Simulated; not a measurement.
# EuIn2As2, a composed functional: a self-consistent calculation at fixed positions

Program: an electronic-structure code (development build), plane waves with its own PAW datasets. The cell is strained, with displaced atoms. It was generated, and needn't be a real material.

## Input

Lengths are in Å, energies in eV and positions fractional. Keys for the starting density, mixing and convergence are left out.

```yaml
crystal:
  lattice:
    - [2.138072, 3.681156, 0.011173]
    - [-2.125553, 3.673928, 0.024126]
    - [-0.031227, -2.409127, 8.706564]
  atoms:
    - { symbol: Eu, position: [0.467941, 0.524359, 0.485882] }
    - { symbol: In, position: [0.718833, 0.711261, 0.124348] }
    - { symbol: In, position: [0.286444, 0.278787, 0.865259] }
    - { symbol: As, position: [0.074074, 0.097937, 0.287699] }
    - { symbol: As, position: [0.927249, 0.914269, 0.711741] }
kpoints:
  mp_grid: { grid: [5, 5, 2], shift: [0.5, 0.5, 0.0] }
magnetization:
  spin_polarized: false
scf:
  occupations: { method: fermi_dirac }
  lower_state_search: "off"
hamiltonian:
  pseudopotentials: { kind: paw }
  xc: { exchange: { slater: 0.67, rpbe: 0.33 }, correlation: pbe }
basis:
  ecutwfc: 420
```

## Result

- Free energy: -29077.2338 eV per cell, -5815.4468 eV per atom (its zero depends on the PAW datasets)
- Energy extrapolated to zero smearing: -29076.7783 eV per cell
- Valence electrons: 73
- k-points at the start of the run: 26
- Spin: not polarised

Electrons near each atom are the smooth valence density's integral over a sphere (radii in Å: Eu 1.40, In 1.40, As 1.40). The spheres may overlap, only waves up to 11 Å⁻¹ are summed, and the values aren't ionic charges.

| Atom | Electrons |
|---|---|
| Eu 1 | 14.69 |
| In 2 | 11.35 |
| In 3 | 11.37 |
| As 4 | 14.05 |
| As 5 | 14.00 |

Long-wave Fourier components of the smooth valence density, as the integral over the cell of the density times exp(-iG·r), in electrons:

| h k l | d, Å | Re | Im |
|---|---|---|---|
| 0 0 1 | 8.718 | -5.74 | -0.85 |
| 0 0 2 | 4.359 | -10.4 | 2.07 |
| 1 0 0 | 3.658 | 5.61 | -2.28 |
| 0 1 0 | 3.652 | 4.21 | 0.87 |
| 1 1 -1 | 3.637 | -0.68 | -0.16 |
| 1 0 -1 | 3.555 | 1.10 | 1.94 |
| 1 1 0 | 3.549 | 6.63 | -0.19 |
| 0 1 -1 | 3.536 | 3.31 | -2.88 |
| 0 1 1 | 3.223 | 3.80 | 0.47 |
| 1 0 1 | 3.216 | 5.15 | 3.12 |
| 1 1 -2 | 3.192 | -0.41 | -0.86 |
| 1 1 1 | 3.022 | -42.9 | -1.20 |
| 1 0 -2 | 3.018 | -44.3 | 1.12 |
| 0 1 -2 | 2.997 | -43.4 | 4.43 |

This state isn't known to be the ground state. Spin polarisation was switched off, and a magnetic state may lie much lower.
